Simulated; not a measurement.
# Sn4Re4La2, PBE: a self-consistent calculation at fixed positions

Program: an electronic-structure code (development build), plane waves with its own PAW datasets. The cell is a known structure type with other elements put in, at an estimated volume. It was generated, and needn't be a real material.

## Input

Lengths are in Å, energies in eV and positions fractional. Keys for the starting density, mixing and convergence are left out.

```yaml
crystal:
  lattice:
    - [0.0, 4.378034, 0.0]
    - [4.473764, 0.0, 0.0]
    - [2.236882, 2.189017, -11.109953]
  atoms:
    - { symbol: Sn, position: [0.606, 0.356, 0.288] }
    - { symbol: Sn, position: [0.394, 0.644, 0.712] }
    - { symbol: Re, position: [0.9629, 0.7129, 0.5742] }
    - { symbol: Re, position: [0.0371, 0.2871, 0.4258] }
    - { symbol: Re, position: [0.4619, 0.2119, 0.5762] }
    - { symbol: Re, position: [0.5381, 0.7881, 0.4238] }
    - { symbol: La, position: [0.165, 0.915, 0.17] }
    - { symbol: La, position: [0.835, 0.085, 0.83] }
    - { symbol: Sn, position: [0.716, 0.466, 0.068] }
    - { symbol: Sn, position: [0.284, 0.534, 0.932] }
kpoints:
  mp_grid: { grid: [4, 4, 2], shift: [0.0, 0.5, 0.5] }
magnetization:
  spin_polarized: false
scf:
  occupations: { method: gaussian, width: 0.04 }
  lower_state_search: "off"
hamiltonian:
  pseudopotentials: { kind: paw }
  xc: pbe
basis:
  ecutwfc: 420
```

## Result

- Free energy: -80068.3968 eV per cell, -8006.8397 eV per atom (its zero depends on the PAW datasets)
- Energy extrapolated to zero smearing: -80068.3938 eV per cell
- Valence electrons: 138
- k-points at the start of the run: 16
- Spin: not polarised

Electrons near each atom are the smooth valence density's integral over a sphere (radii in Å: Sn 1.40, Re 1.40, La 1.40). The spheres may overlap, only waves up to 11 Å⁻¹ are summed, and the values aren't ionic charges.

| Atom | Electrons |
|---|---|
| Sn 1 | 12.79 |
| Sn 2 | 12.79 |
| Re 3 | 13.56 |
| Re 4 | 13.56 |
| Re 5 | 13.57 |
| Re 6 | 13.57 |
| La 7 | 8.24 |
| La 8 | 8.24 |
| Sn 9 | 12.68 |
| Sn 10 | 12.68 |

Long-wave Fourier components of the smooth valence density, as its integral over the cell times exp(-iG·r), in electrons:

| h k l | d, Å | Re | Im |
|---|---|---|---|
| 0 0 1 | 11.110 | -23.3 | 0.00 |
| 0 0 2 | 5.555 | 15.2 | 0.00 |
| 0 1 0 | 4.386 | -22.2 | 0.00 |
| 0 1 1 | 4.386 | -22.2 | 0.00 |
| 1 0 0 | 4.295 | -14.3 | 0.00 |
| 1 0 1 | 4.295 | 14.3 | 0.00 |
| 0 1 2 | 3.829 | 1.43 | 0.00 |
| 0 1 -1 | 3.829 | 1.43 | 0.00 |
| 1 0 2 | 3.769 | 8.87 | 0.00 |
| 1 0 -1 | 3.769 | -8.87 | 0.00 |
| 0 0 3 | 3.703 | 1.22 | 0.00 |
| 0 1 3 | 3.153 | -12.4 | 0.00 |
| 0 1 -2 | 3.153 | -12.4 | 0.00 |
| 1 0 3 | 3.119 | -6.05 | 0.00 |

This state isn't known to be the ground state.
